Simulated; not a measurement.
# O2Na2H2, PBE: a self-consistent calculation at fixed positions

Program: an electronic-structure code (development build), plane waves with its own PAW datasets. The cell is strained, with displaced atoms. It was generated, and needn't be a real material.

## Input

Lengths are in Å, energies in eV and positions fractional. Keys for the starting density, mixing and convergence are left out.

```yaml
crystal:
  lattice:
    - [3.411286, 0.026633, -0.007041]
    - [0.026587, 3.410523, 0.045964]
    - [1.354747, 0.087206, 5.779961]
  atoms:
    - { symbol: O, position: [0.931138, 0.266603, 0.239151] }
    - { symbol: O, position: [0.070104, 0.781429, 0.771998] }
    - { symbol: Na, position: [0.467722, 0.225545, 0.835373] }
    - { symbol: Na, position: [0.482985, 0.803654, 0.186735] }
    - { symbol: H, position: [0.653117, 0.26216, 0.380334] }
    - { symbol: H, position: [0.323978, 0.736316, 0.625438] }
kpoints:
  mp_grid: { grid: [5, 5, 3], shift: [0.0, 0.5, 0.5] }
magnetization:
  spin_polarized: false
scf:
  occupations: { method: fermi_dirac }
  lower_state_search: "off"
hamiltonian:
  pseudopotentials: { kind: paw }
  xc: pbe
basis:
  ecutwfc: 420
```

## Result

- Free energy: -4140.5107 eV per cell, -690.0851 eV per atom (its zero depends on the PAW datasets)
- Energy extrapolated to zero smearing: -4140.5107 eV per cell
- Valence electrons: 32
- k-points at the start of the run: 38
- Spin: not polarised

Electrons near each atom are the smooth valence density's integral over a sphere (radii in Å: O 0.95, Na 1.40, H 0.66). The spheres may overlap, only waves up to 11 Å⁻¹ are summed, and the values aren't ionic charges.

| Atom | Electrons |
|---|---|
| O 1 | 5.66 |
| O 2 | 5.68 |
| Na 3 | 8.44 |
| Na 4 | 8.38 |
| H 5 | 0.78 |
| H 6 | 0.82 |

Long-wave Fourier components of the smooth valence density, as its integral over the cell times exp(-iG·r), in electrons:

| h k l | d, Å | Re | Im |
|---|---|---|---|
| 0 0 1 | 5.781 | 7.24 | -0.50 |
| 0 1 0 | 3.409 | 3.74 | -0.37 |
| 1 0 0 | 3.323 | -5.23 | -2.20 |
| 1 0 1 | 3.211 | 0.42 | -0.61 |
| 0 1 1 | 2.972 | 3.34 | -0.42 |
| 0 1 -1 | 2.903 | -0.42 | -0.78 |
| 0 0 2 | 2.891 | -16.5 | 1.70 |
| 1 0 -1 | 2.635 | -9.09 | -1.49 |
| 1 0 2 | 2.475 | 0.97 | 0.55 |
| 1 1 0 | 2.390 | 0.74 | -0.72 |
| 1 -1 0 | 2.369 | -5.76 | -1.05 |
| 1 1 1 | 2.366 | -17.9 | 1.20 |
| 1 -1 1 | 2.311 | 15.4 | 2.31 |
| 0 1 2 | 2.235 | 6.22 | -1.36 |

This state isn't known to be the ground state.
